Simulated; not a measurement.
# I2Na2O4H8, PBE: a self-consistent calculation at fixed positions

Program: an electronic-structure code (development build), plane waves with its own PAW datasets. The cell is disordered. It was generated, and needn't be a real material.

## Input

Lengths are in Å, energies in eV and positions fractional. Keys for the starting density, mixing and convergence are left out.

```yaml
crystal:
  lattice:
    - [5.040006, -0.040981, 0.945233]
    - [1.242943, 7.903587, -0.201166]
    - [0.518546, 0.399585, 6.635142]
  atoms:
    - { symbol: I, position: [0.383494, 0.931623, 0.366175] }
    - { symbol: I, position: [0.946795, 0.545436, 0.630561] }
    - { symbol: Na, position: [0.607075, 0.950955, 0.819136] }
    - { symbol: Na, position: [0.100561, 0.324465, 0.076512] }
    - { symbol: O, position: [0.958321, 0.969633, 0.169801] }
    - { symbol: O, position: [0.265013, 0.629677, 0.236365] }
    - { symbol: O, position: [0.577281, 0.513527, 0.397004] }
    - { symbol: O, position: [0.016936, 0.721447, 0.013324] }
    - { symbol: H, position: [0.652557, 0.160227, 0.118584] }
    - { symbol: H, position: [0.281663, 0.736337, 0.678953] }
    - { symbol: H, position: [0.619742, 0.30617, 0.820472] }
    - { symbol: H, position: [0.553996, 0.362471, 0.187357] }
    - { symbol: H, position: [0.415366, 0.533863, 0.695669] }
    - { symbol: H, position: [0.986959, 0.166113, 0.761235] }
    - { symbol: H, position: [0.320718, 0.342713, 0.409807] }
    - { symbol: H, position: [0.355054, 0.333781, 0.65404] }
kpoints:
  mp_grid: { grid: [4, 3, 3], shift: [0.0, 0.5, 0.5] }
magnetization:
  spin_polarized: false
scf:
  occupations: { method: fermi_dirac }
  lower_state_search: "off"
hamiltonian:
  pseudopotentials: { kind: paw }
  xc: pbe
basis:
  ecutwfc: 420
```

## Result

- Free energy: -20368.7679 eV per cell, -1273.0480 eV per atom (its zero depends on the PAW datasets)
- Energy extrapolated to zero smearing: -20368.5858 eV per cell
- Valence electrons: 84
- k-points at the start of the run: 19
- Spin: not polarised

Electrons near each atom are the smooth valence density's integral over a sphere (radii in Å: I 1.40, Na 1.40, O 0.95, H 0.66). The spheres may overlap, only waves up to 11 Å⁻¹ are summed, and the values aren't ionic charges.

| Atom | Electrons |
|---|---|
| I 1 | 14.81 |
| I 2 | 14.83 |
| Na 3 | 8.07 |
| Na 4 | 8.10 |
| O 5 | 5.19 |
| O 6 | 5.17 |
| O 7 | 5.23 |
| O 8 | 5.15 |
| H 9 | 0.45 |
| H 10 | 0.43 |
| H 11 | 0.45 |
| H 12 | 0.44 |
| H 13 | 0.41 |
| H 14 | 0.48 |
| H 15 | 0.42 |
| H 16 | 0.45 |

Long-wave Fourier components of the smooth valence density, as its integral over the cell times exp(-iG·r), in electrons:

| h k l | d, Å | Re | Im |
|---|---|---|---|
| 0 1 0 | 7.924 | -3.55 | 13.8 |
| 0 0 1 | 6.439 | -5.49 | -8.97 |
| 0 1 1 | 5.023 | 8.65 | -15.1 |
| 0 1 -1 | 4.972 | 5.59 | 2.44 |
| 1 0 0 | 4.909 | 5.61 | -7.27 |
| 1 0 1 | 4.497 | -4.77 | 7.73 |
| 1 1 0 | 4.446 | -15.9 | -3.13 |
| 1 1 1 | 4.147 | -4.69 | -2.94 |
| 0 2 0 | 3.962 | 22.3 | 7.52 |
| 1 -1 0 | 3.945 | -18.6 | -0.26 |
| 1 -1 1 | 3.711 | 10.6 | 6.30 |
| 1 0 -1 | 3.496 | 26.6 | -4.91 |
| 0 2 1 | 3.390 | -12.0 | 5.51 |
| 0 2 -1 | 3.359 | -24.5 | 2.07 |

This state isn't known to be the ground state.
